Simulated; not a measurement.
# Rb2Br2, PBE: a self-consistent calculation at fixed positions

Program: an electronic-structure code (development build), plane waves with its own PAW datasets. The cell is strained, with displaced atoms. It was generated, and needn't be a real material.

## Input

Lengths are in Å, energies in eV and positions fractional. Keys for the starting density, mixing and convergence are left out.

```yaml
crystal:
  lattice:
    - [-3.532741, -0.073245, 3.287586]
    - [3.607289, 0.123764, 3.362135]
    - [0.197009, 6.784371, 0.05052]
  atoms:
    - { symbol: Rb, position: [0.023315, 0.04183, 0.007473] }
    - { symbol: Rb, position: [0.427305, 0.489293, 0.501107] }
    - { symbol: Br, position: [0.893559, 0.023255, 0.494885] }
    - { symbol: Br, position: [0.369928, 0.459069, 0.014283] }
kpoints:
  mp_grid: { grid: [4, 4, 3], shift: [0.5, 0.5, 0.0] }
magnetization:
  spin_polarized: false
scf:
  occupations: { method: fermi_dirac }
  lower_state_search: "off"
hamiltonian:
  pseudopotentials: { kind: paw }
  xc: pbe
basis:
  ecutwfc: 420
```

## Result

- Free energy: -12106.9421 eV per cell, -3026.7355 eV per atom (its zero depends on the PAW datasets)
- Energy extrapolated to zero smearing: -12106.9421 eV per cell
- Valence electrons: 32
- k-points at the start of the run: 24
- Spin: not polarised

Electrons near each atom are the smooth valence density's integral over a sphere (radii in Å: Rb 1.40, Br 1.40). The spheres may overlap, only waves up to 11 Å⁻¹ are summed, and the values aren't ionic charges.

| Atom | Electrons |
|---|---|
| Rb 1 | 7.57 |
| Rb 2 | 7.46 |
| Br 3 | 6.11 |
| Br 4 | 6.20 |

Long-wave Fourier components of the smooth valence density, as its integral over the cell times exp(-iG·r), in electrons:

| h k l | d, Å | Re | Im |
|---|---|---|---|
| 0 0 1 | 6.776 | -0.01 | -1.04 |
| 0 1 0 | 4.914 | -0.08 | -4.18 |
| 1 0 0 | 4.812 | 1.12 | -4.26 |
| 0 1 1 | 4.075 | 2.17 | -1.60 |
| 1 0 -1 | 3.976 | 4.32 | -4.10 |
| 0 1 -1 | 3.888 | 2.60 | -1.44 |
| 1 0 1 | 3.873 | 3.87 | -4.23 |
| 1 -1 0 | 3.565 | 15.7 | 7.38 |
| 0 0 2 | 3.388 | 16.7 | -0.94 |
| 1 1 0 | 3.324 | 13.1 | 5.33 |
| 1 -1 -1 | 3.231 | 0.62 | -1.35 |
| 1 -1 1 | 3.084 | 1.04 | -2.21 |
| 1 1 1 | 3.001 | -0.75 | -2.95 |
| 1 1 -1 | 2.968 | -1.08 | -2.23 |

This state isn't known to be the ground state.
